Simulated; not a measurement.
# AsO6C3H3, PBE: a self-consistent calculation at fixed positions

Program: an electronic-structure code (development build), plane waves with its own PAW datasets. The cell is a known structure type with other elements put in, at an estimated volume, with no exact symmetry. It was generated, and needn't be a real material.

## Input

Lengths are in Å, energies in eV and positions fractional. Keys for the starting density, mixing and convergence are left out.

```yaml
crystal:
  lattice:
    - [5.1711786, 2.96880308, 1.43403605]
    - [-5.25189578, 3.17800075, 1.27742347]
    - [0.14081124, -6.12169902, 1.29909413]
  atoms:
    - { symbol: As, position: [0.497082, 0.503004, 0.486351] }
    - { symbol: O, position: [0.352944, 0.362869, 0.774637] }
    - { symbol: O, position: [0.779886, 0.378092, 0.376451] }
    - { symbol: O, position: [0.341536, 0.761008, 0.364773] }
    - { symbol: O, position: [0.07842, 0.079861, 0.794414] }
    - { symbol: O, position: [0.78916, 0.06592, 0.079491] }
    - { symbol: O, position: [0.085989, 0.82529, 0.075801] }
    - { symbol: C, position: [0.102537, 0.091826, 0.647433] }
    - { symbol: C, position: [0.628974, 0.074695, 0.084052] }
    - { symbol: C, position: [0.141367, 0.654663, 0.125257] }
    - { symbol: H, position: [0.860729, 0.861895, 0.360052] }
    - { symbol: H, position: [0.349315, 0.888235, 0.890464] }
    - { symbol: H, position: [0.85031, 0.340133, 0.831622] }
kpoints:
  mp_grid: { grid: [5, 5, 5], shift: [0.0, 0.5, 0.5] }
magnetization:
  spin_polarized: false
scf:
  occupations: { method: fermi_dirac }
hamiltonian:
  pseudopotentials: { kind: paw }
  xc: pbe
total_charge: -2
basis:
  ecutwfc: 420
```

## Result

- Free energy: -9033.6834 eV per cell, -694.8987 eV per atom (its zero depends on the PAW datasets)
- Energy extrapolated to zero smearing: -9033.5921 eV per cell
- Valence electrons: 68
- k-points at the start of the run: 63
- Spin: not polarised

Electrons near each atom are the smooth valence density's integral over a sphere (radii in Å: As 1.40, O 0.95, C 1.06, H 0.66). The spheres may overlap, only waves up to 11 Å⁻¹ are summed, and the values aren't ionic charges.

| Atom | Electrons |
|---|---|
| As 1 | 13.75 |
| O 2 | 6.11 |
| O 3 | 5.94 |
| O 4 | 6.39 |
| O 5 | 6.48 |
| O 6 | 6.46 |
| O 7 | 5.82 |
| C 8 | 7.27 |
| C 9 | 6.86 |
| C 10 | 6.31 |
| H 11 | 0.95 |
| H 12 | 0.96 |
| H 13 | 0.79 |

Long-wave Fourier components of the smooth valence density, as its integral over the cell times exp(-iG·r), in electrons:

| h k l | d, Å | Re | Im |
|---|---|---|---|
| 0 1 -1 | 5.375 | 9.84 | -1.36 |
| 1 -1 0 | 5.207 | 9.67 | 0.58 |
| 1 0 -1 | 5.190 | 8.03 | -1.66 |
| 1 0 0 | 3.701 | -3.72 | -4.65 |
| 0 0 1 | 3.657 | -4.18 | -3.56 |
| 0 1 0 | 3.650 | -3.10 | -2.05 |
| 1 -2 1 | 3.073 | -4.36 | 3.48 |
| 1 1 -2 | 3.063 | -3.33 | 1.52 |
| 1 -1 1 | 3.056 | -9.90 | 17.2 |
| 1 1 -1 | 3.041 | -11.2 | 18.7 |
| 2 -1 -1 | 2.969 | -5.59 | -4.43 |
| 1 -1 -1 | 2.933 | -9.50 | -15.7 |
| 0 2 -2 | 2.688 | 19.4 | 1.46 |
| 0 1 -2 | 2.638 | -7.49 | 14.7 |

This state isn't known to be the ground state.
